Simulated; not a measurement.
# Ru2Pr2Ge2, PBE: a self-consistent calculation at fixed positions

Program: an electronic-structure code (development build), plane waves with its own PAW datasets. The cell is a known structure type with other elements put in, then strained and with its atoms displaced. It was generated, and needn't be a real material.

## Input

Lengths are in Å, energies in eV and positions fractional. Keys for the starting density, mixing and convergence are left out.

```yaml
crystal:
  lattice:
    - [4.239158, -0.01246, 0.005053]
    - [-0.01246, 4.231432, 0.008308]
    - [0.008293, 0.013635, 6.977804]
  atoms:
    - { symbol: Ru, position: [0.778667, 0.243973, 0.979167] }
    - { symbol: Ru, position: [0.300742, 0.714096, 0.997233] }
    - { symbol: Pr, position: [0.245274, 0.255883, 0.656937] }
    - { symbol: Pr, position: [0.748163, 0.792758, 0.305755] }
    - { symbol: Ge, position: [0.276239, 0.214917, 0.180941] }
    - { symbol: Ge, position: [0.737386, 0.759219, 0.823157] }
kpoints:
  mp_grid: { grid: [4, 4, 3], shift: [0.5, 0.5, 0.0] }
magnetization:
  spin_polarized: true
scf:
  occupations: { method: fermi_dirac, width: 0.028 }
hamiltonian:
  pseudopotentials: { kind: paw }
  xc: pbe
basis:
  ecutwfc: 420
```

## Result

- Free energy: -34219.2883 eV per cell, -5703.2147 eV per atom (its zero depends on the PAW datasets)
- Energy extrapolated to zero smearing: -34219.2716 eV per cell
- Valence electrons: 86
- k-points at the start of the run: 24
- Spin: collinear
- Total spin moment of the cell: about 5.2 μB

Electrons near each atom are the smooth valence density's integral over a sphere (radii in Å: Ru 1.40, Pr 1.40, Ge 1.40). The spheres may overlap, only waves up to 11 Å⁻¹ are summed, and the values aren't ionic charges. The spin moments are the program's own, from other spheres that don't overlap.

| Atom | Electrons | Spin moment, μB |
|---|---|---|
| Ru 1 | 15.43 | -0.06 |
| Ru 2 | 15.47 | -0.06 |
| Pr 3 | 10.49 | 2.24 |
| Pr 4 | 10.53 | 2.12 |
| Ge 5 | 13.40 | -0.01 |
| Ge 6 | 13.67 | -0.01 |

Long-wave Fourier components of the smooth valence density, as its integral over the cell times exp(-iG·r), in electrons:

| h k l | d, Å | Re | Im |
|---|---|---|---|
| 0 0 1 | 6.978 | 30.4 | 0.85 |
| 1 0 0 | 4.239 | -4.32 | 0.54 |
| 0 1 0 | 4.231 | 2.79 | -0.34 |
| 1 0 1 | 3.627 | -10.5 | 3.40 |
| 0 1 1 | 3.624 | -6.75 | -1.85 |
| 1 0 -1 | 3.619 | 5.07 | 0.76 |
| 0 1 -1 | 3.612 | 4.06 | 5.33 |
| 0 0 2 | 3.489 | 0.27 | 1.67 |
| 1 -1 0 | 3.004 | 11.9 | 6.77 |
| 1 1 0 | 2.986 | -11.2 | -1.58 |
| 1 -1 -1 | 2.760 | -9.43 | 6.26 |
| 1 -1 1 | 2.758 | -16.6 | 3.92 |
| 1 1 1 | 2.750 | 15.1 | -1.09 |
| 1 1 -1 | 2.741 | 12.9 | -4.59 |

This state isn't known to be the ground state. An open f shell has many self-consistent states, and a run often ends in a higher one.
